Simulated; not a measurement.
# K2Au2S2, r2SCAN: a self-consistent calculation at fixed positions

Program: an electronic-structure code (development build), plane waves with its own PAW datasets. The cell is a known structure type with other elements put in, at an estimated volume, with no exact symmetry. It was generated, and needn't be a real material.

## Input

Lengths are in Å, energies in eV and positions fractional. Keys for the starting density, mixing and convergence are left out.

```yaml
crystal:
  lattice:
    - [3.13842866, 3.96339551, -0.00171016]
    - [3.18715373, -4.00252429, -0.03056399]
    - [0.03338061, -0.02396423, -6.75121136]
  atoms:
    - { symbol: K, position: [0.369196, 0.652539, 0.756671] }
    - { symbol: K, position: [0.653425, 0.389657, 0.263148] }
    - { symbol: Au, position: [0.998267, 0.992369, 0.010886] }
    - { symbol: Au, position: [0.975943, 0.979206, 0.491405] }
    - { symbol: S, position: [0.79065, 0.223166, 0.747639] }
    - { symbol: S, position: [0.221788, 0.778701, 0.235194] }
kpoints:
  mp_grid: { grid: [4, 4, 3], shift: [0.0, 0.0, 0.0] }
magnetization:
  spin_polarized: false
scf:
  occupations: { method: fermi_dirac, width: 0.0803 }
  lower_state_search: "off"
hamiltonian:
  pseudopotentials: { kind: paw }
  xc: r2scan
basis:
  ecutwfc: 500
```

## Result

- Free energy: -31228.4774 eV per cell, -5204.7462 eV per atom (its zero depends on the PAW datasets)
- Energy extrapolated to zero smearing: -31228.4774 eV per cell
- Valence electrons: 68
- k-points at the start of the run: 26
- Spin: not polarised

Electrons near each atom are the smooth valence density's integral over a sphere (radii in Å: K 1.40, Au 1.40, S 1.32). The spheres may overlap, only waves up to 11 Å⁻¹ are summed, and the values aren't ionic charges.

| Atom | Electrons |
|---|---|
| K 1 | 7.83 |
| K 2 | 7.83 |
| Au 3 | 17.88 |
| Au 4 | 17.80 |
| S 5 | 5.29 |
| S 6 | 5.38 |

Long-wave Fourier components of the smooth valence density, as the integral over the cell of the density times exp(-iG·r), in electrons:

| h k l | d, Å | Re | Im |
|---|---|---|---|
| 0 0 1 | 6.751 | 0.08 | -2.04 |
| 0 1 0 | 4.983 | 23.7 | 4.04 |
| 1 0 0 | 4.924 | 24.6 | 3.08 |
| 0 1 1 | 4.033 | -0.95 | -0.82 |
| 0 1 -1 | 3.986 | 1.75 | 0.36 |
| 1 0 1 | 3.985 | 2.62 | -5.17 |
| 1 -1 0 | 3.983 | 19.5 | -0.11 |
| 1 0 -1 | 3.972 | -2.02 | -0.89 |
| 1 -1 -1 | 3.441 | 13.2 | 2.03 |
| 1 -1 1 | 3.420 | -13.7 | -2.38 |
| 0 0 2 | 3.375 | 8.17 | 0.32 |
| 1 1 0 | 3.163 | 39.6 | 1.79 |
| 1 1 1 | 2.875 | 0.18 | -3.58 |
| 1 1 -1 | 2.853 | 0.61 | -1.14 |

This state isn't known to be the ground state.
